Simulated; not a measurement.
# Au2Cu4, r2SCAN: a self-consistent calculation at fixed positions

Program: an electronic-structure code (development build), plane waves with its own PAW datasets. The cell is a known structure type with other elements put in, then strained and with its atoms displaced. It was generated, and needn't be a real material.

## Input

Lengths are in Å, energies in eV and positions fractional. Keys for the starting density, mixing and convergence are left out.

```yaml
crystal:
  lattice:
    - [-0.019191, 0.022231, 4.548117]
    - [2.984608, -2.947612, 2.247208]
    - [2.96026, 2.904073, -2.272088]
  atoms:
    - { symbol: Au, position: [0.251094, 0.005061, 0.012329] }
    - { symbol: Au, position: [0.751768, 0.995096, 0.993984] }
    - { symbol: Cu, position: [0.650856, 0.494485, 0.810301] }
    - { symbol: Cu, position: [0.136144, 0.170273, 0.484527] }
    - { symbol: Cu, position: [0.33337, 0.499583, 0.18731] }
    - { symbol: Cu, position: [0.816188, 0.851838, 0.514236] }
kpoints:
  mp_grid: { grid: [5, 4, 4], shift: [0.0, 0.0, 0.5] }
magnetization:
  spin_polarized: false
scf:
  occupations: { method: fermi_dirac }
  lower_state_search: "off"
hamiltonian:
  pseudopotentials: { kind: paw }
  xc: r2scan
basis:
  ecutwfc: 500
```

## Result

- Free energy: -52847.2972 eV per cell, -8807.8829 eV per atom (its zero depends on the PAW datasets)
- Energy extrapolated to zero smearing: -52847.2712 eV per cell
- Valence electrons: 114
- k-points at the start of the run: 40
- Spin: not polarised

Electrons near each atom are the smooth valence density's integral over a sphere (radii in Å: Au 1.40, Cu 1.40). The spheres may overlap, only waves up to 11 Å⁻¹ are summed, and the values aren't ionic charges.

| Atom | Electrons |
|---|---|
| Au 1 | 18.89 |
| Au 2 | 18.90 |
| Cu 3 | 18.72 |
| Cu 4 | 18.84 |
| Cu 5 | 18.75 |
| Cu 6 | 18.91 |

Long-wave Fourier components of the smooth valence density, as its integral over the cell times exp(-iG·r), in electrons:

| h k l | d, Å | Re | Im |
|---|---|---|---|
| 0 1 0 | 4.209 | 14.2 | -1.86 |
| 0 0 1 | 4.148 | 8.83 | -0.61 |
| 1 0 -1 | 3.627 | 5.50 | -1.31 |
| 1 0 0 | 3.613 | -0.32 | 1.67 |
| 1 1 0 | 3.598 | 3.45 | 0.13 |
| 1 1 -1 | 3.579 | -1.03 | 0.15 |
| 0 1 1 | 2.972 | -5.30 | 0.43 |
| 0 1 -1 | 2.937 | -1.63 | 1.30 |
| 1 -1 -1 | 2.313 | -37.9 | -5.71 |
| 1 -1 0 | 2.301 | 38.6 | 5.90 |
| 1 2 0 | 2.289 | -40.2 | -1.51 |
| 1 0 -2 | 2.284 | 35.7 | 2.22 |
| 1 1 1 | 2.278 | 31.3 | 2.61 |
| 1 2 -1 | 2.276 | 38.7 | 1.26 |

This state isn't known to be the ground state.
